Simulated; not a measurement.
# In3Pt3Gd3, PBE: a self-consistent calculation at fixed positions

Program: an electronic-structure code (development build), plane waves with its own PAW datasets. The cell is a crystal's, with a point defect. It was generated, and needn't be a real material.

## Input

Lengths are in Å, energies in eV and positions fractional. Keys for the starting density, mixing and convergence are left out.

```yaml
crystal:
  lattice:
    - [3.953658, 6.90972, 0.007274]
    - [-3.910861, 6.885011, 0.02678]
    - [-0.010089, 0.010169, 3.92555]
  atoms:
    - { symbol: In, position: [0.011092, 0.999213, 0.49963] }
    - { symbol: In, position: [0.240198, 0.761186, 0.99309] }
    - { symbol: Pt, position: [0.749935, 0.009488, 0.014927] }
    - { symbol: In, position: [0.997954, 0.245477, 0.993908] }
    - { symbol: Gd, position: [0.587914, 0.413245, 0.490834] }
    - { symbol: Gd, position: [0.415768, 0.005602, 0.49864] }
    - { symbol: Gd, position: [0.99257, 0.590536, 0.506131] }
    - { symbol: Pt, position: [0.331116, 0.329557, 9.6e-05] }
    - { symbol: Pt, position: [0.66748, 0.66936, 0.98728] }
kpoints:
  mp_grid: { grid: [3, 3, 5], shift: [0.5, 0.0, 0.0] }
magnetization:
  spin_polarized: false
scf:
  occupations: { method: fermi_dirac }
  lower_state_search: "off"
hamiltonian:
  pseudopotentials: { kind: paw }
  xc: pbe
basis:
  ecutwfc: 420
```

## Result

- Free energy: -82344.5006 eV per cell, -9149.3890 eV per atom (its zero depends on the PAW datasets)
- Energy extrapolated to zero smearing: -82343.1697 eV per cell
- Valence electrons: 147
- k-points at the start of the run: 23
- Spin: not polarised

Electrons near each atom are the smooth valence density's integral over a sphere (radii in Å: In 1.40, Pt 1.40, Gd 1.40). The spheres may overlap, only waves up to 11 Å⁻¹ are summed, and the values aren't ionic charges.

| Atom | Electrons |
|---|---|
| In 1 | 11.78 |
| In 2 | 11.58 |
| Pt 3 | 16.81 |
| In 4 | 11.57 |
| Gd 5 | 15.79 |
| Gd 6 | 15.81 |
| Gd 7 | 15.80 |
| Pt 8 | 16.89 |
| Pt 9 | 16.90 |

Long-wave Fourier components of the smooth valence density, as its integral over the cell times exp(-iG·r), in electrons:

| h k l | d, Å | Re | Im |
|---|---|---|---|
| 1 1 0 | 6.897 | -4.60 | 4.09 |
| 1 0 0 | 6.851 | -3.72 | 5.16 |
| 0 1 0 | 6.814 | 2.12 | -1.23 |
| 2 1 0 | 3.980 | 8.00 | 5.01 |
| 1 2 0 | 3.959 | 12.5 | -1.95 |
| 1 -1 0 | 3.932 | 10.7 | -4.88 |
| 0 0 1 | 3.925 | 11.0 | 0.19 |
| 2 2 0 | 3.449 | 9.33 | -1.21 |
| 2 0 0 | 3.425 | 6.14 | -1.30 |
| 1 1 1 | 3.419 | -0.95 | 2.69 |
| 0 1 1 | 3.412 | -0.74 | -2.18 |
| 1 0 -1 | 3.409 | -4.02 | 2.59 |
| 0 2 0 | 3.407 | 12.7 | -1.82 |
| 1 1 -1 | 3.404 | -5.01 | 5.05 |

This state isn't known to be the ground state.
